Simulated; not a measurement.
# NdTl2O4Br, PBE +U: a self-consistent calculation at fixed positions

Program: an electronic-structure code (development build), plane waves with its own PAW datasets. The cell is a known structure type with other elements put in, then strained and with its atoms displaced. It was generated, and needn't be a real material.

## Input

Lengths are in Å, energies in eV and positions fractional. Keys for the starting density, mixing and convergence are left out.

```yaml
crystal:
  lattice:
    - [3.872193, 0.092425, -0.071605]
    - [0.092425, 3.939534, -0.036792]
    - [-0.168079, -0.086362, 9.069174]
  atoms:
    - { symbol: Nd, position: [0.984898, 0.987042, 0.007602] }
    - { symbol: Tl, position: [0.479671, 0.506771, 0.722755] }
    - { symbol: Tl, position: [0.508389, 0.491172, 0.278065] }
    - { symbol: O, position: [0.512801, 0.995695, 0.837962] }
    - { symbol: O, position: [0.980442, 0.497306, 0.839109] }
    - { symbol: O, position: [0.492034, 0.004129, 0.15708] }
    - { symbol: O, position: [0.983667, 0.502197, 0.158393] }
    - { symbol: Br, position: [0.007973, 0.006896, 0.504603] }
kpoints:
  mp_grid: { grid: [5, 5, 2], shift: [0.0, 0.0, 0.0] }
magnetization:
  spin_polarized: true
scf:
  occupations: { method: fermi_dirac }
hamiltonian:
  pseudopotentials: { kind: paw }
  xc: pbe
  hubbard:
    projectors: all-electron-ortho-atomic
    sites: [{ species: Nd, l: f, u_eff: 6.12 }]
basis:
  ecutwfc: 420
```

## Result

- Free energy: -35271.3901 eV per cell, -4408.9238 eV per atom (its zero depends on the PAW datasets)
- Energy extrapolated to zero smearing: -35271.3536 eV per cell
- Valence electrons: 71
- k-points at the start of the run: 26
- Spin: collinear
- Total spin moment of the cell: about 2.9 μB

Electrons near each atom are the smooth valence density's integral over a sphere (radii in Å: Nd 1.40, Tl 1.40, O 0.95, Br 1.40). The spheres may overlap, only waves up to 11 Å⁻¹ are summed, and the values aren't ionic charges. The spin moments are the program's own, from other spheres that don't overlap.

| Atom | Electrons | Spin moment, μB |
|---|---|---|
| Nd 1 | 11.55 | 2.87 |
| Tl 2 | 11.25 | 0.00 |
| Tl 3 | 11.23 | 0.00 |
| O 4 | 5.62 | -0.04 |
| O 5 | 5.61 | -0.04 |
| O 6 | 5.65 | -0.02 |
| O 7 | 5.65 | -0.02 |
| Br 8 | 5.98 | 0.00 |

Eigenvalues of the Hubbard occupation matrices (spin up; spin down):

- Nd 1 4f: 0.01 0.01 0.01 0.04 0.99 0.99 1.00; 0.00 0.00 0.01 0.01 0.01 0.01 0.03

Long-wave Fourier components of the smooth valence density, as its integral over the cell times exp(-iG·r), in electrons:

| h k l | d, Å | Re | Im |
|---|---|---|---|
| 0 0 1 | 9.063 | 14.7 | -0.26 |
| 0 0 2 | 4.532 | -12.7 | -1.31 |
| 0 1 0 | 3.936 | -4.32 | 0.40 |
| 1 0 0 | 3.867 | -4.33 | 1.27 |
| 0 1 -1 | 3.633 | 7.93 | 1.07 |
| 1 0 -1 | 3.604 | 6.16 | 1.98 |
| 0 1 1 | 3.587 | 6.21 | 0.59 |
| 1 0 1 | 3.511 | 7.69 | 1.45 |
| 0 0 3 | 3.021 | -7.40 | -1.40 |
| 0 1 -2 | 2.998 | 22.1 | 1.39 |
| 1 0 -2 | 2.996 | 23.2 | 1.27 |
| 0 1 2 | 2.946 | 22.0 | -0.41 |
| 1 0 2 | 2.890 | 20.3 | -0.32 |
| 1 1 0 | 2.825 | 4.01 | 0.54 |

This state isn't known to be the ground state. An open f shell has many self-consistent states, and a run often ends in a higher one.
